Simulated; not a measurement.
# BaPtGe2B, a composed functional: a self-consistent calculation at fixed positions

Program: an electronic-structure code (development build), plane waves with its own PAW datasets. The cell is a crystal's, with a point defect. It was generated, and needn't be a real material.

## Input

Lengths are in Å, energies in eV and positions fractional. Keys for the starting density, mixing and convergence are left out.

```yaml
crystal:
  lattice:
    - [-0.015303, 4.459847, 0.014519]
    - [4.432505, -0.015303, 0.021532]
    - [2.184458, 2.205992, -4.987268]
  atoms:
    - { symbol: Ba, position: [0.008507, 0.98427, 0.985449] }
    - { symbol: Pt, position: [0.69086, 0.637147, 0.701907] }
    - { symbol: Ge, position: [0.398219, 0.365977, 0.232603] }
    - { symbol: B, position: [0.734444, 0.282703, 0.515013] }
    - { symbol: Ge, position: [0.27185, 0.77631, 0.49446] }
kpoints:
  mp_grid: { grid: [3, 3, 2], shift: [0, 0, 0] }
magnetization:
  spin_polarized: false
scf:
  occupations: { method: cold, width: 0.2298 }
hamiltonian:
  pseudopotentials: { kind: paw }
  xc: { preset: r2scan0, exx: 0.343 }
basis:
  ecutwfc: 500
```

## Result

The hybrid ran on the mesh above. Its free energy and density were then corrected to a 5×5×4 mesh, by adding the change that an r2SCAN run showed between the two meshes.

- Free energy: -27257.1988 eV per cell, -5451.4398 eV per atom (its zero depends on the PAW datasets)
- Valence electrons: 59
- k-points at the start of the run: 10
- Spin: not polarised

Electrons near each atom are the smooth valence density's integral over a sphere (radii in Å: Ba 1.40, Pt 1.40, Ge 1.40, B 1.15). The spheres may overlap, only waves up to 11 Å⁻¹ are summed, and the values aren't ionic charges.

| Atom | Electrons |
|---|---|
| Ba 1 | 7.42 |
| Pt 2 | 17.19 |
| Ge 3 | 12.93 |
| B 4 | 2.28 |
| Ge 5 | 13.16 |

Long-wave Fourier components of the smooth valence density, as its integral over the cell times exp(-iG·r), in electrons:

| h k l | d, Å | Re | Im |
|---|---|---|---|
| 0 0 1 | 5.005 | -10.8 | 2.72 |
| 1 0 0 | 4.084 | -10.3 | -3.42 |
| 0 1 0 | 4.067 | -9.55 | 11.7 |
| 1 0 1 | 4.064 | -11.8 | 9.13 |
| 0 1 1 | 4.038 | -12.0 | -13.3 |
| 1 -1 0 | 3.155 | 12.8 | -7.05 |
| 1 1 1 | 3.133 | 13.7 | 1.49 |
| 1 0 -1 | 2.680 | 18.6 | 0.35 |
| 0 1 -1 | 2.678 | 15.8 | -10.7 |
| 1 -1 1 | 2.671 | 12.1 | 1.26 |
| 1 1 0 | 2.669 | 8.46 | -2.21 |
| 1 -1 -1 | 2.666 | 9.40 | 0.56 |
| 1 0 2 | 2.663 | 16.0 | -6.24 |
| 0 1 2 | 2.653 | 16.7 | 14.2 |

This state isn't known to be the ground state.
